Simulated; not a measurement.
# Nd4Sb4Tb4, r2SCAN: a self-consistent calculation at fixed positions

Program: an electronic-structure code (development build), plane waves with its own PAW datasets. The cell is a known structure type with other elements put in, at an estimated volume. It was generated, and needn't be a real material.

## Input

Lengths are in Å, energies in eV and positions fractional. Keys for the starting density, mixing and convergence are left out.

```yaml
crystal:
  lattice:
    - [2.389839, 4.13933, 0.0]
    - [-4.779689, 0.0, 0.0]
    - [0.0, 0.0, 17.195843]
  atoms:
    - { symbol: Nd, position: [0.0, 0.0, 0.0] }
    - { symbol: Nd, position: [0.0, 0.0, 0.5] }
    - { symbol: Sb, position: [0.66667, 0.33334, 0.10958] }
    - { symbol: Sb, position: [0.33333, 0.66666, 0.60958] }
    - { symbol: Sb, position: [0.66667, 0.33334, 0.39042] }
    - { symbol: Sb, position: [0.33333, 0.66666, 0.89042] }
    - { symbol: Tb, position: [0.66667, 0.33334, 0.65955] }
    - { symbol: Tb, position: [0.33333, 0.66666, 0.15955] }
    - { symbol: Tb, position: [0.66667, 0.33334, 0.84045] }
    - { symbol: Tb, position: [0.33333, 0.66666, 0.34045] }
    - { symbol: Nd, position: [0.0, 0.0, 0.25] }
    - { symbol: Nd, position: [0.0, 0.0, 0.75] }
kpoints:
  mp_grid: { grid: [4, 4, 1], shift: [0.0, 0.0, 0.0] }
magnetization:
  spin_polarized: false
scf:
  occupations: { method: fermi_dirac, width: 0.0175 }
  lower_state_search: standard
hamiltonian:
  pseudopotentials: { kind: paw }
  xc: r2scan
basis:
  ecutwfc: 500
```

## Result

- Free energy: -95176.9419 eV per cell, -7931.4118 eV per atom (its zero depends on the PAW datasets)
- Energy extrapolated to zero smearing: -95176.8955 eV per cell
- Valence electrons: 192
- k-points at the start of the run: 10 (the crystal's symmetry wasn't imposed)
- Spin: not polarised

Electrons near each atom are the smooth valence density's integral over a sphere (radii in Å: Nd 1.40, Sb 1.40, Tb 1.40). The spheres may overlap, only waves up to 11 Å⁻¹ are summed, and the values aren't ionic charges.

| Atom | Electrons |
|---|---|
| Nd 1 | 11.48 |
| Nd 2 | 11.48 |
| Sb 3 | 13.36 |
| Sb 4 | 13.36 |
| Sb 5 | 13.36 |
| Sb 6 | 13.36 |
| Tb 7 | 17.09 |
| Tb 8 | 17.09 |
| Tb 9 | 17.09 |
| Tb 10 | 17.09 |
| Nd 11 | 11.69 |
| Nd 12 | 11.69 |

Long-wave Fourier components of the smooth valence density, as its integral over the cell times exp(-iG·r), in electrons:

| h k l | d, Å | Re | Im |
|---|---|---|---|
| 0 0 2 | 8.598 | -19.0 | 0.00 |
| 0 0 4 | 4.299 | -42.1 | 0.00 |
| 0 1 0 | 4.139 | -14.8 | 0.00 |
| 1 0 0 | 4.139 | -14.8 | 0.00 |
| 1 -1 0 | 4.139 | -14.8 | 0.00 |
| 0 1 1 | 4.024 | 16.7 | 0.00 |
| 0 1 -1 | 4.024 | -16.7 | 0.00 |
| 1 0 1 | 4.024 | -16.7 | 0.00 |
| 1 0 -1 | 4.024 | 16.7 | 0.00 |
| 1 -1 1 | 4.024 | 16.7 | 0.00 |
| 1 -1 -1 | 4.024 | -16.7 | 0.00 |
| 0 1 2 | 3.730 | 7.35 | 0.00 |
| 0 1 -2 | 3.730 | 7.35 | 0.00 |
| 1 0 2 | 3.730 | 7.32 | 0.00 |

This state isn't known to be the ground state.
